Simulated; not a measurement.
# Re4F12, PBE: a self-consistent calculation at fixed positions

Program: an electronic-structure code (development build), plane waves with its own PAW datasets. The cell is a slab in vacuum. It was generated, and needn't be a real material.

## Input

Lengths are in Å, energies in eV and positions fractional. Keys for the starting density, mixing and convergence are left out.

```yaml
crystal:
  lattice:
    - [4.921328, 0.0, 0.0]
    - [-0.478204, -6.996626, 0.0]
    - [0.0, 0.0, 19.97502759]
  atoms:
    - { symbol: Re, position: [0.907096, 0.121834, 0.40049558] }
    - { symbol: Re, position: [0.396617, 0.589966, 0.5318249] }
    - { symbol: Re, position: [0.863214, 0.589362, 0.40705359] }
    - { symbol: Re, position: [0.404846, 0.09061, 0.52785565] }
    - { symbol: F, position: [0.848235, 0.872892, 0.40543735] }
    - { symbol: F, position: [0.319474, 0.345255, 0.53250195] }
    - { symbol: F, position: [0.193654, 0.062725, 0.45231598] }
    - { symbol: F, position: [0.692393, 0.553714, 0.57630476] }
    - { symbol: F, position: [0.696687, 0.125496, 0.48071412] }
    - { symbol: F, position: [0.195806, 0.61838, 0.59481237] }
    - { symbol: F, position: [0.941925, 0.363863, 0.40599963] }
    - { symbol: F, position: [0.467457, 0.827995, 0.53706216] }
    - { symbol: F, position: [0.120684, 0.62429, 0.47813776] }
    - { symbol: F, position: [0.6167, 0.099237, 0.59950442] }
    - { symbol: F, position: [0.616226, 0.57, 0.46618195] }
    - { symbol: F, position: [0.10481, 0.058153, 0.58655126] }
kpoints:
  mp_grid: { grid: [4, 3, 1], shift: [0.0, 0.5, 0.0] }
magnetization:
  spin_polarized: false
scf:
  occupations: { method: fermi_dirac }
hamiltonian:
  pseudopotentials: { kind: paw }
  xc: pbe
basis:
  ecutwfc: 420
```

## Result

- Free energy: -53139.5143 eV per cell, -3321.2196 eV per atom (its zero depends on the PAW datasets)
- Energy extrapolated to zero smearing: -53139.3178 eV per cell
- Valence electrons: 144
- k-points at the start of the run: 7
- Spin: not polarised

Electrons near each atom are the smooth valence density's integral over a sphere (radii in Å: Re 1.40, F 0.96). The spheres may overlap, only waves up to 11 Å⁻¹ are summed, and the values aren't ionic charges.

| Atom | Electrons |
|---|---|
| Re 1 | 15.38 |
| Re 2 | 18.04 |
| Re 3 | 15.52 |
| Re 4 | 15.82 |
| F 5 | 6.95 |
| F 6 | 7.04 |
| F 7 | 6.97 |
| F 8 | 6.88 |
| F 9 | 7.02 |
| F 10 | 7.00 |
| F 11 | 7.25 |
| F 12 | 7.08 |
| F 13 | 7.00 |
| F 14 | 6.82 |
| F 15 | 7.21 |
| F 16 | 6.74 |

Long-wave Fourier components of the smooth valence density, as its integral over the cell times exp(-iG·r), in electrons:

| h k l | d, Å | Re | Im |
|---|---|---|---|
| 0 0 1 | 19.975 | -129 | -6.46 |
| 0 0 2 | 9.988 | 90.0 | 8.30 |
| 0 1 0 | 6.997 | -1.28 | -1.46 |
| 0 0 3 | 6.658 | -41.7 | -4.08 |
| 0 1 1 | 6.603 | -0.34 | 1.25 |
| 0 1 -1 | 6.603 | 3.82 | 0.31 |
| 0 1 2 | 5.730 | 0.49 | 0.22 |
| 0 1 -2 | 5.730 | -6.08 | 1.36 |
| 0 0 4 | 4.994 | 0.24 | -3.92 |
| 1 0 0 | 4.910 | -0.50 | 2.54 |
| 0 1 3 | 4.823 | 0.43 | -2.10 |
| 0 1 -3 | 4.823 | 6.96 | -2.32 |
| 1 0 1 | 4.768 | 20.5 | -19.5 |
| 1 0 -1 | 4.768 | -11.4 | 21.1 |

This state isn't known to be the ground state.
